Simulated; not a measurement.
# Au4Br4, a composed functional: a self-consistent calculation at fixed positions

Program: an electronic-structure code (development build), plane waves with its own PAW datasets. The cell is strained, with displaced atoms. It was generated, and needn't be a real material.

## Input

Lengths are in Å, energies in eV and positions fractional. Keys for the starting density, mixing and convergence are left out.

```yaml
crystal:
  lattice:
    - [-3.400332, 3.429479, 4.559752]
    - [3.491625, -3.445494, 4.640244]
    - [3.385055, 3.430217, -4.571765]
  atoms:
    - { symbol: Au, position: [0.984457, 0.990357, 0.993845] }
    - { symbol: Au, position: [0.003974, 0.517215, 0.983532] }
    - { symbol: Au, position: [0.501009, 0.98234, 0.480984] }
    - { symbol: Au, position: [0.987957, 0.008981, 0.517754] }
    - { symbol: Br, position: [0.442205, 0.212513, 0.26105] }
    - { symbol: Br, position: [0.180035, 0.421831, 0.774044] }
    - { symbol: Br, position: [0.583245, 0.790571, 0.742854] }
    - { symbol: Br, position: [0.846481, 0.553272, 0.229686] }
kpoints:
  mp_grid: { grid: [2, 2, 2], shift: [0, 0, 0] }
magnetization:
  spin_polarized: false
scf:
  occupations: { method: fermi_dirac, width: 0.0271 }
hamiltonian:
  pseudopotentials: { kind: paw }
  xc: { exchange: pbe, correlation: pbe, exx: { coeff: 0.282 } }
basis:
  ecutwfc: 420
```

## Result

The hybrid ran on the mesh above. Its free energy and density were then corrected to a 4×3×4 mesh, by adding the change that a PBE run showed between the two meshes.

- Free energy: -63737.9396 eV per cell, -7967.2424 eV per atom (its zero depends on the PAW datasets)
- Valence electrons: 104
- k-points at the start of the run: 8
- Spin: not polarised

Electrons near each atom are the smooth valence density's integral over a sphere (radii in Å: Au 1.40, Br 1.40). The spheres may overlap, only waves up to 11 Å⁻¹ are summed, and the values aren't ionic charges.

| Atom | Electrons |
|---|---|
| Au 1 | 17.93 |
| Au 2 | 18.31 |
| Au 3 | 17.74 |
| Au 4 | 17.87 |
| Br 5 | 6.11 |
| Br 6 | 6.70 |
| Br 7 | 6.33 |
| Br 8 | 6.33 |

Long-wave Fourier components of the smooth valence density, as its integral over the cell times exp(-iG·r), in electrons:

| h k l | d, Å | Re | Im |
|---|---|---|---|
| 0 1 0 | 5.560 | 25.3 | 2.81 |
| 0 1 -1 | 5.508 | -27.5 | 2.52 |
| 1 0 0 | 5.490 | 28.0 | 2.84 |
| 1 0 -1 | 5.455 | 29.1 | -5.92 |
| 1 -1 0 | 4.867 | 0.87 | 3.17 |
| 0 0 1 | 4.846 | 0.92 | 2.05 |
| 1 1 -1 | 4.599 | -2.03 | 3.74 |
| 1 -1 -1 | 3.438 | 13.4 | -7.40 |
| 1 -1 1 | 3.430 | -13.5 | 0.10 |
| 0 2 -1 | 3.371 | 8.42 | -3.35 |
| 1 1 0 | 3.355 | -9.68 | 3.10 |
| 1 1 -2 | 3.317 | 11.4 | 9.87 |
| 2 0 -1 | 3.316 | -11.1 | 0.19 |
| 1 -2 0 | 2.937 | 26.6 | 6.76 |

This state isn't known to be the ground state.
